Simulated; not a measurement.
# Ca2P2Yb, PBE: a self-consistent calculation at fixed positions

Program: an electronic-structure code (development build), plane waves with its own PAW datasets. The cell is a known structure type with other elements put in, then strained and with its atoms displaced. It was generated, and needn't be a real material.

## Input

Lengths are in Å, energies in eV and positions fractional. Keys for the starting density, mixing and convergence are left out.

```yaml
crystal:
  lattice:
    - [2.185456, 3.885942, -0.050954]
    - [-2.169637, 3.876809, -0.013809]
    - [-0.062084, -0.062494, 6.955507]
  atoms:
    - { symbol: Ca, position: [0.319714, 0.344214, 0.643576] }
    - { symbol: Ca, position: [0.642106, 0.682882, 0.368808] }
    - { symbol: P, position: [0.297895, 0.304573, 0.24296] }
    - { symbol: P, position: [0.6749, 0.65902, 0.748434] }
    - { symbol: Yb, position: [0.019777, 0.015434, 0.998689] }
kpoints:
  mp_grid: { grid: [5, 5, 3], shift: [0.5, 0.5, 0.5] }
magnetization:
  spin_polarized: false
scf:
  occupations: { method: cold, width: 0.043 }
  lower_state_search: "off"
hamiltonian:
  pseudopotentials: { kind: paw }
  xc: pbe
basis:
  ecutwfc: 420
```

## Result

- Free energy: -18944.6814 eV per cell, -3788.9363 eV per atom (its zero depends on the PAW datasets)
- Energy extrapolated to zero smearing: -18944.6814 eV per cell
- Valence electrons: 54
- k-points at the start of the run: 38
- Spin: not polarised

Electrons near each atom are the smooth valence density's integral over a sphere (radii in Å: Ca 1.40, P 1.39, Yb 1.40). The spheres may overlap, only waves up to 11 Å⁻¹ are summed, and the values aren't ionic charges.

| Atom | Electrons |
|---|---|
| Ca 1 | 8.72 |
| Ca 2 | 8.74 |
| P 3 | 4.66 |
| P 4 | 4.69 |
| Yb 5 | 22.02 |

Long-wave Fourier components of the smooth valence density, as its integral over the cell times exp(-iG·r), in electrons:

| h k l | d, Å | Re | Im |
|---|---|---|---|
| 0 0 1 | 6.954 | 10.8 | 0.61 |
| 1 1 0 | 3.881 | 7.81 | -5.15 |
| 1 0 0 | 3.804 | 9.24 | -3.32 |
| 0 1 0 | 3.791 | 9.50 | -1.54 |
| 0 0 2 | 3.477 | 10.8 | 0.16 |
| 1 1 -1 | 3.414 | 25.8 | -3.77 |
| 1 0 -1 | 3.371 | 18.2 | -2.66 |
| 1 1 1 | 3.364 | 16.2 | -2.84 |
| 0 1 1 | 3.338 | 25.1 | -3.65 |
| 0 1 -1 | 3.319 | 17.2 | -1.22 |
| 1 0 1 | 3.305 | 25.0 | -1.53 |
| 1 1 -2 | 2.612 | 8.47 | -4.22 |
| 1 0 -2 | 2.597 | 24.7 | -0.28 |
| 0 1 2 | 2.571 | 8.22 | 0.21 |

This state isn't known to be the ground state.
